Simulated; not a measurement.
# Pd4Sb2Se6, r2SCAN: a self-consistent calculation at fixed positions

Program: an electronic-structure code (development build), plane waves with its own PAW datasets. The cell is a known structure type with other elements put in, then strained and with its atoms displaced. It was generated, and needn't be a real material.

## Input

Lengths are in Å, energies in eV and positions fractional. Keys for the starting density, mixing and convergence are left out.

```yaml
crystal:
  lattice:
    - [7.041159, 0.006302, -0.004518]
    - [3.515059, -6.161053, 0.001848]
    - [2.239946, 0.006446, -6.66079]
  atoms:
    - { symbol: Pd, position: [0.909748, 0.174815, 0.502163] }
    - { symbol: Pd, position: [0.084293, 0.823699, 0.001222] }
    - { symbol: Pd, position: [0.264252, 0.496205, 0.492877] }
    - { symbol: Pd, position: [0.774839, 0.504092, 0.991503] }
    - { symbol: Sb, position: [0.615768, 0.831859, 0.471861] }
    - { symbol: Sb, position: [0.434079, 0.172214, 0.979302] }
    - { symbol: Se, position: [0.302685, 0.159744, 0.367462] }
    - { symbol: Se, position: [0.467349, 0.841734, 0.859977] }
    - { symbol: Se, position: [0.638614, 0.510603, 0.365269] }
    - { symbol: Se, position: [0.140547, 0.4926, 0.870066] }
    - { symbol: Se, position: [0.972619, 0.829329, 0.375999] }
    - { symbol: Se, position: [0.809971, 0.164283, 0.876003] }
kpoints:
  mp_grid: { grid: [3, 3, 3], shift: [0.5, 0.0, 0.5] }
magnetization:
  spin_polarized: false
scf:
  occupations: { method: methfessel_paxton, width: 0.0214 }
  lower_state_search: "off"
hamiltonian:
  pseudopotentials: { kind: paw }
  xc: r2scan
total_charge: 1
basis:
  ecutwfc: 500
```

## Result

- Free energy: -73819.6888 eV per cell, -6151.6407 eV per atom (its zero depends on the PAW datasets)
- Energy extrapolated to zero smearing: -73819.6890 eV per cell
- Valence electrons: 197
- k-points at the start of the run: 14
- Spin: not polarised

Electrons near each atom are the smooth valence density's integral over a sphere (radii in Å: Pd 1.40, Sb 1.40, Se 1.40). The spheres may overlap, only waves up to 11 Å⁻¹ are summed, and the values aren't ionic charges.

| Atom | Electrons |
|---|---|
| Pd 1 | 17.26 |
| Pd 2 | 17.27 |
| Pd 3 | 17.25 |
| Pd 4 | 17.27 |
| Sb 5 | 13.26 |
| Sb 6 | 13.20 |
| Se 7 | 15.11 |
| Se 8 | 15.08 |
| Se 9 | 15.15 |
| Se 10 | 15.22 |
| Se 11 | 15.20 |
| Se 12 | 15.12 |

Long-wave Fourier components of the smooth valence density, as its integral over the cell times exp(-iG·r), in electrons:

| h k l | d, Å | Re | Im |
|---|---|---|---|
| 0 0 1 | 6.659 | -0.12 | -0.21 |
| 0 1 0 | 6.164 | -4.35 | 0.44 |
| 1 0 0 | 5.871 | 7.95 | 2.94 |
| 1 1 0 | 5.865 | 2.04 | 2.90 |
| 1 0 1 | 5.188 | 3.45 | 2.30 |
| 1 1 1 | 5.179 | -2.36 | -2.04 |
| 0 1 -1 | 4.527 | -4.23 | 3.98 |
| 0 1 1 | 4.521 | 3.28 | 5.00 |
| 1 1 -1 | 3.894 | -1.01 | -2.67 |
| 1 0 -1 | 3.893 | 0.99 | 1.67 |
| 1 -1 0 | 3.501 | -0.64 | 0.03 |
| 1 2 0 | 3.497 | -0.20 | -0.48 |
| 2 1 1 | 3.458 | -0.03 | -0.85 |
| 1 -1 1 | 3.340 | -70.5 | -65.7 |

This state isn't known to be the ground state.
